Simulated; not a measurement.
# S2TlCo2, r2SCAN: a self-consistent calculation at fixed positions

Program: an electronic-structure code (development build), plane waves with its own PAW datasets. The cell is strained, with displaced atoms. It was generated, and needn't be a real material.

## Input

Lengths are in Å, energies in eV and positions fractional. Keys for the starting density, mixing and convergence are left out.

```yaml
crystal:
  lattice:
    - [0.066184, 3.811625, 0.01558]
    - [3.498826, 0.066184, -0.007023]
    - [1.794666, 1.911926, -6.085281]
  atoms:
    - { symbol: S, position: [0.346794, 0.354808, 0.285559] }
    - { symbol: S, position: [0.685388, 0.695288, 0.684799] }
    - { symbol: Tl, position: [0.995581, 0.979188, 0.016829] }
    - { symbol: Co, position: [0.740895, 0.260424, 0.502596] }
    - { symbol: Co, position: [0.25013, 0.744839, 0.50809] }
kpoints:
  mp_grid: { grid: [5, 5, 3], shift: [0.5, 0.5, 0.0] }
magnetization:
  spin_polarized: false
scf:
  occupations: { method: gaussian, width: 0.244 }
  lower_state_search: "off"
hamiltonian:
  pseudopotentials: { kind: paw }
  xc: r2scan
basis:
  ecutwfc: 500
```

## Result

- Free energy: -23534.2993 eV per cell, -4706.8599 eV per atom (its zero depends on the PAW datasets)
- Energy extrapolated to zero smearing: -23534.2163 eV per cell
- Valence electrons: 59
- k-points at the start of the run: 38
- Spin: not polarised

Electrons near each atom are the smooth valence density's integral over a sphere (radii in Å: S 1.32, Tl 1.40, Co 1.39). The spheres may overlap, only waves up to 11 Å⁻¹ are summed, and the values aren't ionic charges.

| Atom | Electrons |
|---|---|
| S 1 | 5.59 |
| S 2 | 5.95 |
| Tl 3 | 11.23 |
| Co 4 | 17.50 |
| Co 5 | 17.37 |

Long-wave Fourier components of the smooth valence density, as the integral over the cell of the density times exp(-iG·r), in electrons:

| h k l | d, Å | Re | Im |
|---|---|---|---|
| 0 0 1 | 6.089 | -23.5 | -0.37 |
| 1 0 0 | 3.645 | 4.16 | 0.54 |
| 1 0 1 | 3.627 | 4.84 | -0.61 |
| 0 1 1 | 3.365 | 4.34 | 0.43 |
| 0 1 0 | 3.357 | 3.43 | 1.47 |
| 0 0 2 | 3.045 | 28.0 | -4.01 |
| 1 0 -1 | 2.790 | 11.0 | -0.01 |
| 1 0 2 | 2.766 | 8.76 | -0.73 |
| 0 1 2 | 2.655 | 9.31 | -0.34 |
| 0 1 -1 | 2.644 | 11.2 | 0.42 |
| 1 1 1 | 2.624 | -13.7 | 0.15 |
| 1 -1 0 | 2.531 | -13.5 | -1.39 |
| 1 1 0 | 2.412 | 25.8 | 1.56 |
| 1 1 2 | 2.408 | 27.2 | -1.46 |

This state isn't known to be the ground state. Spin polarisation was switched off, and a magnetic state may lie much lower.
